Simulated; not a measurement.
# Ag4Rb2, r2SCAN: a self-consistent calculation at fixed positions

Program: an electronic-structure code (development build), plane waves with its own PAW datasets. The cell is a known structure type with other elements put in, at an estimated volume. It was generated, and needn't be a real material.

## Input

Lengths are in Å, energies in eV and positions fractional. Keys for the starting density, mixing and convergence are left out.

```yaml
crystal:
  lattice:
    - [4.624028, 0.0, 0.0]
    - [0.0, 7.552579, 0.0]
    - [-1.541001, 0.0, 8.720091]
  atoms:
    - { symbol: Ag, position: [0.5, 0.0, 0.5] }
    - { symbol: Ag, position: [0.5, 0.5, 0.5] }
    - { symbol: Rb, position: [0.25, 0.25, 0.25] }
    - { symbol: Rb, position: [0.75, 0.75, 0.75] }
    - { symbol: Ag, position: [0.875, 0.375, 0.875] }
    - { symbol: Ag, position: [0.125, 0.875, 0.125] }
kpoints:
  mp_grid: { grid: [4, 3, 2], shift: [0.5, 0.0, 0.0] }
magnetization:
  spin_polarized: false
scf:
  occupations: { method: gaussian, width: 0.0211 }
  lower_state_search: "off"
hamiltonian:
  pseudopotentials: { kind: paw }
  xc: r2scan
basis:
  ecutwfc: 500
```

## Result

- Free energy: -36965.4599 eV per cell, -6160.9100 eV per atom (its zero depends on the PAW datasets)
- Energy extrapolated to zero smearing: -36965.4589 eV per cell
- Valence electrons: 94
- k-points at the start of the run: 8
- Spin: not polarised

Electrons near each atom are the smooth valence density's integral over a sphere (radii in Å: Ag 1.40, Rb 1.40). The spheres may overlap, only waves up to 11 Å⁻¹ are summed, and the values aren't ionic charges.

| Atom | Electrons |
|---|---|
| Ag 1 | 17.90 |
| Ag 2 | 17.90 |
| Rb 3 | 7.49 |
| Rb 4 | 7.49 |
| Ag 5 | 17.87 |
| Ag 6 | 17.87 |

Long-wave Fourier components of the smooth valence density, as its integral over the cell times exp(-iG·r), in electrons:

| h k l | d, Å | Re | Im |
|---|---|---|---|
| 0 0 1 | 8.720 | -10.6 | 0.00 |
| 0 1 1 | 5.709 | 3.30 | -16.9 |
| 0 1 -1 | 5.709 | -3.30 | 16.9 |
| 1 0 0 | 4.553 | -9.24 | 0.00 |
| 0 0 2 | 4.360 | 19.4 | 0.00 |
| 1 0 -1 | 4.360 | 73.9 | 0.00 |
| 1 1 0 | 3.900 | 3.82 | -14.8 |
| 1 -1 0 | 3.900 | -3.82 | -14.8 |
| 0 2 0 | 3.776 | 18.6 | 29.1 |
| 0 1 2 | 3.776 | 20.5 | -20.6 |
| 0 1 -2 | 3.776 | -20.5 | 20.6 |
| 1 0 1 | 3.776 | 18.5 | 0.00 |
| 0 2 1 | 3.465 | -27.6 | 19.6 |
| 0 2 -1 | 3.465 | -27.6 | 19.6 |

This state isn't known to be the ground state.
